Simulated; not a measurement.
# OF2, BLYP: a self-consistent calculation at fixed positions

Program: an electronic-structure code (development build), plane waves with its own PAW datasets. The system is an isolated atom, molecule or cluster in a periodic box.

## Input

Lengths are in Å, energies in eV and positions fractional. Keys for the starting density, mixing and convergence are left out.

```yaml
crystal:
  lattice:
    - [11.448728, 0.0, 0.0]
    - [0.0, 11.79142, 0.0]
    - [0.0, 0.0, 12.215181]
  atoms:
    - { symbol: O, position: [0.532767576, 0.529768263, 0.481371061] }
    - { symbol: F, position: [0.505356031, 0.453653334, 0.437915479] }
    - { symbol: F, position: [0.467232424, 0.546346666, 0.562084521] }
kpoints:
  mp_grid: { grid: [1, 1, 1], shift: [0.0, 0.0, 0.0] }
magnetization:
  spin_polarized: false
scf:
  occupations: { method: methfessel_paxton, width: 0.0359 }
  lower_state_search: "off"
hamiltonian:
  pseudopotentials: { kind: paw }
  xc: blyp
basis:
  ecutwfc: 420
```

## Result

- Free energy: -2178.5705 eV per cell, -726.1902 eV per atom (its zero depends on the PAW datasets)
- Energy extrapolated to zero smearing: -2178.5705 eV per cell
- Valence electrons: 20
- k-points at the start of the run: 1
- Spin: not polarised

Electrons near each atom are the smooth valence density's integral over a sphere (radii in Å: O 0.95, F 0.96). The spheres may overlap, only waves up to 11 Å⁻¹ are summed, and the values aren't ionic charges.

| Atom | Electrons |
|---|---|
| O 1 | 7.14 |
| F 2 | 7.54 |
| F 3 | 7.02 |

Long-wave Fourier components of the smooth valence density, as its integral over the cell times exp(-iG·r), in electrons:

| h k l | d, Å | Re | Im |
|---|---|---|---|
| 0 0 1 | 12.215 | -18.5 | -0.64 |
| 0 1 0 | 11.791 | -18.9 | 1.13 |
| 1 0 0 | 11.449 | -19.3 | 0.02 |
| 0 1 1 | 8.484 | 16.2 | -0.48 |
| 0 1 -1 | 8.484 | 18.9 | -1.71 |
| 1 0 1 | 8.353 | 18.6 | 0.57 |
| 1 0 -1 | 8.353 | 17.1 | -0.76 |
| 1 1 0 | 8.214 | 18.4 | -1.08 |
| 1 -1 0 | 8.214 | 18.0 | 0.99 |
| 1 1 1 | 6.816 | -16.5 | 0.64 |
| 1 1 -1 | 6.816 | -17.7 | 1.61 |
| 1 -1 1 | 6.816 | -18.7 | -1.68 |
| 1 -1 -1 | 6.816 | -14.7 | -0.10 |
| 0 0 2 | 6.108 | 14.6 | 1.21 |

This state isn't known to be the ground state.
